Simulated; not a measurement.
# H2S, PBE: a self-consistent calculation at fixed positions

Program: an electronic-structure code (development build), plane waves with its own PAW datasets. The cell is a known structure type with other elements put in, at an estimated volume, with no exact symmetry. It was generated, and needn't be a real material.

## Input

Lengths are in Å, energies in eV and positions fractional. Keys for the starting density, mixing and convergence are left out.

```yaml
crystal:
  lattice:
    - [0.06644975, 2.81203031, 2.80550764]
    - [2.77550174, 0.06332696, 2.80863142]
    - [2.79598278, 2.83563414, 0.04284592]
  atoms:
    - { symbol: H, position: [0.221139, 0.187725, 0.298065] }
    - { symbol: H, position: [0.704094, 0.772848, 0.798914] }
    - { symbol: S, position: [0.992511, 0.019162, 0.005811] }
kpoints:
  mp_grid: { grid: [6, 6, 6], shift: [0.5, 0.0, 0.0] }
magnetization:
  spin_polarized: false
scf:
  occupations: { method: fermi_dirac }
  lower_state_search: "off"
hamiltonian:
  pseudopotentials: { kind: paw }
  xc: pbe
basis:
  ecutwfc: 420
```

## Result

- Free energy: -930.0242 eV per cell, -310.0081 eV per atom (its zero depends on the PAW datasets)
- Energy extrapolated to zero smearing: -930.0154 eV per cell
- Valence electrons: 8
- k-points at the start of the run: 108
- Spin: not polarised

Electrons near each atom are the smooth valence density's integral over a sphere (radii in Å: H 0.66, S 1.32). The spheres may overlap, only waves up to 11 Å⁻¹ are summed, and the values aren't ionic charges.

| Atom | Electrons |
|---|---|
| H 1 | 0.39 |
| H 2 | 0.39 |
| S 3 | 4.85 |

Long-wave Fourier components of the smooth valence density, as the integral over the cell of the density times exp(-iG·r), in electrons:

| h k l | d, Å | Re | Im |
|---|---|---|---|
| 1 1 1 | 3.273 | 2.63 | -0.34 |
| 0 0 1 | 3.206 | 2.79 | -0.09 |
| 0 1 0 | 3.175 | 2.99 | -0.29 |
| 1 0 0 | 3.169 | 2.69 | 0.10 |
| 1 0 1 | 2.791 | 1.23 | 0.09 |
| 1 1 0 | 2.785 | 1.28 | -0.56 |
| 0 1 1 | 2.751 | 1.19 | -0.16 |
| 1 1 2 | 1.991 | 1.27 | -0.26 |
| 2 1 1 | 1.985 | 1.27 | 0.16 |
| 1 2 1 | 1.973 | 1.16 | -0.03 |
| 0 1 -1 | 1.958 | 1.15 | 0.21 |
| 1 0 -1 | 1.942 | 1.11 | 0.38 |
| 1 -1 0 | 1.929 | 1.13 | 0.17 |
| 2 1 2 | 1.704 | 0.34 | 0.01 |

This state isn't known to be the ground state.
